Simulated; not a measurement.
# F6KAgCs2, PBE: a self-consistent calculation at fixed positions

Program: an electronic-structure code (development build), plane waves with its own PAW datasets. The cell is strained, with displaced atoms. It was generated, and needn't be a real material.

## Input

Lengths are in Å, energies in eV and positions fractional. Keys for the starting density, mixing and convergence are left out.

```yaml
crystal:
  lattice:
    - [-0.055232, 4.547393, 4.640208]
    - [4.547996, -0.03777, 4.622746]
    - [4.537272, 4.519207, -0.027047]
  atoms:
    - { symbol: F, position: [0.775517, 0.20365, 0.245364] }
    - { symbol: F, position: [0.219504, 0.771681, 0.24959] }
    - { symbol: F, position: [0.213374, 0.791546, 0.760454] }
    - { symbol: F, position: [0.763598, 0.21143, 0.789433] }
    - { symbol: F, position: [0.220942, 0.2116, 0.775334] }
    - { symbol: F, position: [0.769502, 0.771276, 0.231339] }
    - { symbol: K, position: [0.506821, 0.489986, 0.505494] }
    - { symbol: Ag, position: [0.017518, 0.995054, 0.976447] }
    - { symbol: Cs, position: [0.236768, 0.258109, 0.242598] }
    - { symbol: Cs, position: [0.740421, 0.741013, 0.758957] }
kpoints:
  mp_grid: { grid: [4, 4, 4], shift: [0.5, 0.0, 0.5] }
magnetization:
  spin_polarized: false
scf:
  occupations: { method: fermi_dirac }
  lower_state_search: "off"
hamiltonian:
  pseudopotentials: { kind: paw }
  xc: pbe
basis:
  ecutwfc: 420
```

## Result

- Free energy: -25324.0323 eV per cell, -2532.4032 eV per atom (its zero depends on the PAW datasets)
- Energy extrapolated to zero smearing: -25323.9033 eV per cell
- Valence electrons: 88
- k-points at the start of the run: 32
- Spin: not polarised

Electrons near each atom are the smooth valence density's integral over a sphere (radii in Å: F 0.96, K 1.40, Ag 1.40, Cs 1.40). The spheres may overlap, only waves up to 11 Å⁻¹ are summed, and the values aren't ionic charges.

| Atom | Electrons |
|---|---|
| F 1 | 6.64 |
| F 2 | 6.65 |
| F 3 | 6.70 |
| F 4 | 6.68 |
| F 5 | 6.69 |
| F 6 | 6.64 |
| K 7 | 7.92 |
| Ag 8 | 18.35 |
| Cs 9 | 6.69 |
| Cs 10 | 6.69 |

Long-wave Fourier components of the smooth valence density, as the integral over the cell of the density times exp(-iG·r), in electrons:

| h k l | d, Å | Re | Im |
|---|---|---|---|
| 1 0 0 | 5.338 | 15.4 | -1.14 |
| 0 1 0 | 5.311 | 16.9 | 0.39 |
| 0 0 1 | 5.293 | 13.5 | 2.24 |
| 1 1 1 | 5.252 | 14.1 | 1.37 |
| 1 1 0 | 4.645 | 24.8 | -0.89 |
| 0 1 1 | 4.570 | 24.6 | 2.51 |
| 1 0 1 | 4.552 | 24.4 | 0.53 |
| 1 0 -1 | 3.273 | 14.4 | -1.99 |
| 0 1 -1 | 3.255 | 14.9 | -3.28 |
| 1 -1 0 | 3.248 | 15.6 | -2.41 |
| 2 1 1 | 3.248 | 14.8 | -0.52 |
| 1 2 1 | 3.242 | 15.7 | 0.76 |
| 1 1 2 | 3.202 | 13.9 | 4.84 |
| 2 1 0 | 2.801 | 4.16 | -2.42 |

This state isn't known to be the ground state.
